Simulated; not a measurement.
# CuLi2P, a composed functional: a self-consistent calculation at fixed positions

Program: an electronic-structure code (development build), plane waves with its own PAW datasets. The cell is a known structure type with other elements put in, then strained and with its atoms displaced. It was generated, and needn't be a real material.

## Input

Lengths are in Å, energies in eV and positions fractional. Keys for the starting density, mixing and convergence are left out.

```yaml
crystal:
  lattice:
    - [0.002625, 2.902625, 2.841184]
    - [2.87082, 0.003527, 2.840282]
    - [2.878243, 2.909146, -0.003895]
  atoms:
    - { symbol: Cu, position: [0.748709, 0.754803, 0.727122] }
    - { symbol: Li, position: [0.496055, 0.525959, 0.507999] }
    - { symbol: P, position: [0.9762, 0.004452, 0.022247] }
    - { symbol: Li, position: [0.248365, 0.238359, 0.296826] }
kpoints:
  mp_grid: { grid: [3, 3, 3], shift: [0, 0, 0] }
magnetization:
  spin_polarized: false
scf:
  occupations: { method: methfessel_paxton, width: 0.0288 }
hamiltonian:
  pseudopotentials: { kind: paw }
  xc:
    exchange: pbe
    correlation: pbe
    exx: { coeff: 0.173, omega: 0.232 }
basis:
  ecutwfc: 420
```

## Result

The hybrid ran on the mesh above. Its free energy and density were then corrected to a 5×5×5 mesh, by adding the change that a PBE run showed between the two meshes.

- Free energy: -7792.0316 eV per cell, -1948.0079 eV per atom (its zero depends on the PAW datasets)
- Valence electrons: 30
- k-points at the start of the run: 14
- Spin: not polarised

Electrons near each atom are the smooth valence density's integral over a sphere (radii in Å: Cu 1.40, Li 1.40, P 1.39). The spheres may overlap, only waves up to 11 Å⁻¹ are summed, and the values aren't ionic charges.

| Atom | Electrons |
|---|---|
| Cu 1 | 18.73 |
| Li 2 | 3.02 |
| P 3 | 4.66 |
| Li 4 | 3.16 |

Long-wave Fourier components of the smooth valence density, as the integral over the cell of the density times exp(-iG·r), in electrons:

| h k l | d, Å | Re | Im |
|---|---|---|---|
| 0 0 1 | 3.324 | -2.54 | 13.0 |
| 1 1 1 | 3.318 | 2.57 | -12.8 |
| 1 0 0 | 3.314 | 0.12 | 13.5 |
| 0 1 0 | 3.313 | 0.88 | 13.5 |
| 1 0 1 | 2.904 | -12.5 | -1.69 |
| 0 1 1 | 2.873 | -12.6 | -1.90 |
| 1 1 0 | 2.843 | -12.7 | 0.11 |
| 1 1 2 | 2.046 | 14.3 | 1.93 |
| 1 -1 0 | 2.039 | 14.8 | 0.68 |
| 0 1 -1 | 2.033 | 14.6 | -1.61 |
| 2 1 1 | 2.030 | 14.7 | 0.99 |
| 1 0 -1 | 2.022 | 14.6 | -0.94 |
| 1 2 1 | 2.019 | 14.6 | 0.33 |
| 1 0 2 | 1.748 | 2.31 | -8.43 |

This state isn't known to be the ground state.
